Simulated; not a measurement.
# S6Ti, revPBE: a self-consistent calculation at fixed positions

Program: an electronic-structure code (development build), plane waves with its own PAW datasets. The system is an isolated atom, molecule or cluster in a periodic box.

## Input

Lengths are in Å, energies in eV and positions fractional. Keys for the starting density, mixing and convergence are left out.

```yaml
crystal:
  lattice:
    - [10.956115, 0.0, 0.0]
    - [0.0, 10.285365, 0.0]
    - [0.0, 0.0, 10.886584]
  atoms:
    - { symbol: S, position: [0.496382318, 0.355563141, 0.664073071] }
    - { symbol: S, position: [0.333795025, 0.61488813, 0.585365435] }
    - { symbol: S, position: [0.363101204, 0.37614544, 0.38357192] }
    - { symbol: S, position: [0.624860489, 0.626406622, 0.616353628] }
    - { symbol: S, position: [0.506122915, 0.644436859, 0.335926929] }
    - { symbol: S, position: [0.666204975, 0.393848963, 0.423846757] }
    - { symbol: Ti, position: [0.501911512, 0.508864554, 0.494223978] }
kpoints:
  mp_grid: { grid: [1, 1, 1], shift: [0.0, 0.0, 0.0] }
magnetization:
  spin_polarized: false
scf:
  occupations: { method: fermi_dirac }
  lower_state_search: "off"
hamiltonian:
  pseudopotentials: { kind: paw }
  xc: revpbe
basis:
  ecutwfc: 420
```

## Result

- Free energy: -7925.2281 eV per cell, -1132.1754 eV per atom (its zero depends on the PAW datasets)
- Energy extrapolated to zero smearing: -7924.9839 eV per cell
- Valence electrons: 48
- k-points at the start of the run: 1
- Spin: not polarised

Electrons near each atom are the smooth valence density's integral over a sphere (radii in Å: S 1.32, Ti 1.40). The spheres may overlap, only waves up to 11 Å⁻¹ are summed, and the values aren't ionic charges.

| Atom | Electrons |
|---|---|
| S 1 | 4.89 |
| S 2 | 4.93 |
| S 3 | 4.93 |
| S 4 | 5.00 |
| S 5 | 5.03 |
| S 6 | 4.98 |
| Ti 7 | 11.54 |

Long-wave Fourier components of the smooth valence density, as its integral over the cell times exp(-iG·r), in electrons:

| h k l | d, Å | Re | Im |
|---|---|---|---|
| 1 0 0 | 10.956 | -35.9 | -0.08 |
| 0 0 1 | 10.887 | -35.3 | -0.14 |
| 0 1 0 | 10.285 | -34.6 | 0.92 |
| 1 0 1 | 7.722 | 25.8 | -0.01 |
| 1 0 -1 | 7.722 | 26.7 | -0.17 |
| 1 1 0 | 7.499 | 26.4 | -1.05 |
| 1 -1 0 | 7.499 | 26.1 | 0.86 |
| 0 1 1 | 7.476 | 25.5 | -0.41 |
| 0 1 -1 | 7.476 | 27.7 | -1.06 |
| 1 1 1 | 6.176 | -22.9 | 1.16 |
| 1 1 -1 | 6.176 | -19.2 | 0.85 |
| 1 -1 1 | 6.176 | -17.4 | -1.20 |
| 1 -1 -1 | 6.176 | -21.4 | 0.01 |
| 2 0 0 | 5.478 | 14.0 | -0.44 |

This state isn't known to be the ground state.
